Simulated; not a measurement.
# Bi4O6, PBE: a self-consistent calculation at fixed positions

Program: an electronic-structure code (development build), plane waves with its own PAW datasets. The cell is strained, with displaced atoms. It was generated, and needn't be a real material.

## Input

Lengths are in Å, energies in eV and positions fractional. Keys for the starting density, mixing and convergence are left out.

```yaml
crystal:
  lattice:
    - [5.518866, 0.129157, 0.015155]
    - [0.129157, 5.630907, 0.021985]
    - [0.015155, 0.021985, 5.355744]
  atoms:
    - { symbol: Bi, position: [0.490831, 0.51043, 0.502765] }
    - { symbol: Bi, position: [0.498417, 0.999484, 0.010318] }
    - { symbol: Bi, position: [0.000862, 0.001531, 0.498764] }
    - { symbol: Bi, position: [0.99323, 0.502092, 0.006324] }
    - { symbol: O, position: [0.243866, 0.756411, 0.750277] }
    - { symbol: O, position: [0.248504, 0.749416, 0.241152] }
    - { symbol: O, position: [0.758786, 0.253924, 0.744465] }
    - { symbol: O, position: [0.249984, 0.249671, 0.759547] }
    - { symbol: O, position: [0.744046, 0.249178, 0.254824] }
    - { symbol: O, position: [0.740486, 0.743776, 0.246264] }
kpoints:
  mp_grid: { grid: [3, 3, 4], shift: [0.5, 0.0, 0.0] }
magnetization:
  spin_polarized: false
scf:
  occupations: { method: fermi_dirac }
  lower_state_search: "off"
hamiltonian:
  pseudopotentials: { kind: paw }
  xc: pbe
basis:
  ecutwfc: 420
```

## Result

- Free energy: -52983.9646 eV per cell, -5298.3965 eV per atom (its zero depends on the PAW datasets)
- Energy extrapolated to zero smearing: -52983.8872 eV per cell
- Valence electrons: 96
- k-points at the start of the run: 19
- Spin: not polarised

Electrons near each atom are the smooth valence density's integral over a sphere (radii in Å: Bi 1.40, O 0.95). The spheres may overlap, only waves up to 11 Å⁻¹ are summed, and the values aren't ionic charges.

| Atom | Electrons |
|---|---|
| Bi 1 | 12.65 |
| Bi 2 | 12.64 |
| Bi 3 | 12.64 |
| Bi 4 | 12.64 |
| O 5 | 5.61 |
| O 6 | 5.62 |
| O 7 | 5.59 |
| O 8 | 5.59 |
| O 9 | 5.60 |
| O 10 | 5.63 |

Long-wave Fourier components of the smooth valence density, as its integral over the cell times exp(-iG·r), in electrons:

| h k l | d, Å | Re | Im |
|---|---|---|---|
| 0 1 0 | 5.626 | -0.09 | 0.82 |
| 1 0 0 | 5.514 | 0.04 | -0.38 |
| 0 0 1 | 5.356 | 0.41 | -1.09 |
| 1 1 0 | 4.033 | 10.6 | -1.31 |
| 0 1 1 | 3.894 | 10.4 | -0.16 |
| 0 1 -1 | 3.864 | -10.4 | 0.26 |
| 1 0 1 | 3.852 | 10.4 | 1.03 |
| 1 -1 0 | 3.850 | -10.4 | 0.27 |
| 1 0 -1 | 3.832 | -10.4 | -0.80 |
| 1 1 1 | 3.236 | -34.1 | 0.76 |
| 1 1 -1 | 3.207 | -34.1 | -1.07 |
| 1 -1 -1 | 3.129 | -32.4 | -2.44 |
| 1 -1 1 | 3.124 | -32.1 | -0.62 |
| 0 2 0 | 2.813 | 3.29 | -1.11 |

This state isn't known to be the ground state.
